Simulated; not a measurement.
# Os2LuSi2, r2SCAN: a self-consistent calculation at fixed positions

Program: an electronic-structure code (development build), plane waves with its own PAW datasets. The cell is disordered. It was generated, and needn't be a real material.

## Input

Lengths are in Å, energies in eV and positions fractional. Keys for the starting density, mixing and convergence are left out.

```yaml
crystal:
  lattice:
    - [4.158572, -0.588488, -0.45515]
    - [0.963201, 4.438825, 0.457075]
    - [0.233385, 0.36354, 4.705512]
  atoms:
    - { symbol: Os, position: [0.819458, 0.364086, 0.406571] }
    - { symbol: Os, position: [0.356984, 0.060448, 0.58024] }
    - { symbol: Lu, position: [0.90802, 0.696479, 0.856899] }
    - { symbol: Si, position: [0.420519, 0.297312, 0.025618] }
    - { symbol: Si, position: [0.426676, 0.796864, 0.18202] }
kpoints:
  mp_grid: { grid: [4, 4, 4], shift: [0.0, 0.5, 0.5] }
magnetization:
  spin_polarized: false
scf:
  occupations: { method: fermi_dirac }
  lower_state_search: "off"
hamiltonian:
  pseudopotentials: { kind: paw }
  xc: r2scan
basis:
  ecutwfc: 500
```

## Result

- Free energy: -38814.9405 eV per cell, -7762.9881 eV per atom (its zero depends on the PAW datasets)
- Energy extrapolated to zero smearing: -38814.8775 eV per cell
- Valence electrons: 65
- k-points at the start of the run: 32
- Spin: not polarised

Electrons near each atom are the smooth valence density's integral over a sphere (radii in Å: Os 1.40, Lu 1.40, Si 1.40). The spheres may overlap, only waves up to 11 Å⁻¹ are summed, and the values aren't ionic charges.

| Atom | Electrons |
|---|---|
| Os 1 | 14.95 |
| Os 2 | 15.01 |
| Lu 3 | 23.17 |
| Si 4 | 3.72 |
| Si 5 | 3.78 |

Long-wave Fourier components of the smooth valence density, as its integral over the cell times exp(-iG·r), in electrons:

| h k l | d, Å | Re | Im |
|---|---|---|---|
| 0 0 1 | 4.628 | -5.05 | 12.9 |
| 0 1 0 | 4.473 | -3.53 | 5.75 |
| 1 0 0 | 4.202 | 10.8 | 10.6 |
| 0 1 1 | 3.574 | -22.3 | 23.8 |
| 1 0 -1 | 3.247 | 9.26 | -3.23 |
| 1 1 0 | 3.186 | -18.6 | -2.80 |
| 1 0 1 | 2.991 | 9.69 | 11.8 |
| 1 -1 0 | 2.953 | -7.08 | -27.6 |
| 0 1 -1 | 2.949 | 7.89 | 15.3 |
| 1 -1 -1 | 2.726 | -3.91 | -7.98 |
| 1 1 1 | 2.718 | -15.2 | 0.87 |
| 1 1 -1 | 2.539 | 5.26 | 29.5 |
| 0 0 2 | 2.314 | 2.85 | 14.1 |
| 1 -1 1 | 2.305 | 21.9 | 3.63 |

This state isn't known to be the ground state.
